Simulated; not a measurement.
# Ta2O8Nd2, a composed functional: a self-consistent calculation at fixed positions

Program: an electronic-structure code (development build), plane waves with its own PAW datasets. The cell is a known structure type with other elements put in, at an estimated volume. It was generated, and needn't be a real material.

## Input

Lengths are in Å, energies in eV and positions fractional. Keys for the starting density, mixing and convergence are left out.

```yaml
crystal:
  lattice:
    - [5.40763579, 0.0, 0.0]
    - [0.0, 5.55908126, 0.0]
    - [-0.6078642, 0.0, 5.18229359]
  atoms:
    - { symbol: Ta, position: [0.25, 0.3086, 0.0] }
    - { symbol: Ta, position: [0.75, 0.6914, 0.0] }
    - { symbol: O, position: [0.4943, 0.4363, 0.2708] }
    - { symbol: O, position: [0.0057, 0.4363, 0.7292] }
    - { symbol: O, position: [0.5057, 0.5637, 0.7292] }
    - { symbol: O, position: [0.9943, 0.5637, 0.2708] }
    - { symbol: O, position: [0.1031, 0.0862, 0.2539] }
    - { symbol: O, position: [0.3969, 0.0862, 0.7461] }
    - { symbol: O, position: [0.8969, 0.9138, 0.7461] }
    - { symbol: O, position: [0.6031, 0.9138, 0.2539] }
    - { symbol: Nd, position: [0.25, 0.7651, 0.5] }
    - { symbol: Nd, position: [0.75, 0.2349, 0.5] }
kpoints:
  mp_grid: { grid: [4, 3, 4], shift: [0.0, 0.0, 0.5] }
magnetization:
  spin_polarized: false
scf:
  occupations: { method: fermi_dirac }
  lower_state_search: "off"
hamiltonian:
  pseudopotentials: { kind: paw }
  xc: { exchange: { rpbe: 0.52, rpw86: 0.48 }, correlation: lyp }
basis:
  ecutwfc: 420
```

## Result

- Free energy: -39225.3933 eV per cell, -3268.7828 eV per atom (its zero depends on the PAW datasets)
- Energy extrapolated to zero smearing: -39224.9250 eV per cell
- Valence electrons: 102
- k-points at the start of the run: 16
- Spin: not polarised

Electrons near each atom are the smooth valence density's integral over a sphere (radii in Å: Ta 1.40, O 0.95, Nd 1.40). The spheres may overlap, only waves up to 11 Å⁻¹ are summed, and the values aren't ionic charges.

| Atom | Electrons |
|---|---|
| Ta 1 | 11.42 |
| Ta 2 | 11.42 |
| O 3 | 5.84 |
| O 4 | 5.84 |
| O 5 | 5.84 |
| O 6 | 5.84 |
| O 7 | 5.69 |
| O 8 | 5.69 |
| O 9 | 5.69 |
| O 10 | 5.69 |
| Nd 11 | 11.87 |
| Nd 12 | 11.87 |

Long-wave Fourier components of the smooth valence density, as its integral over the cell times exp(-iG·r), in electrons:

| h k l | d, Å | Re | Im |
|---|---|---|---|
| 0 1 0 | 5.559 | -6.43 | 0.00 |
| 0 0 1 | 5.182 | -4.73 | 0.00 |
| 1 1 0 | 3.863 | -4.96 | 0.00 |
| 1 -1 0 | 3.863 | 4.96 | 0.00 |
| 0 1 1 | 3.791 | -5.24 | 0.00 |
| 0 1 -1 | 3.791 | -5.24 | 0.00 |
| 1 1 -1 | 3.229 | -26.5 | 0.00 |
| 1 -1 -1 | 3.229 | 26.5 | 0.00 |
| 1 1 1 | 2.980 | -25.1 | 0.00 |
| 1 -1 1 | 2.980 | 25.1 | 0.00 |
| 0 2 0 | 2.780 | -0.32 | 0.00 |
| 2 0 0 | 2.685 | -1.27 | 0.00 |
| 0 0 2 | 2.591 | -10.7 | 0.00 |
| 2 0 -1 | 2.507 | 11.9 | 0.00 |

This state isn't known to be the ground state.
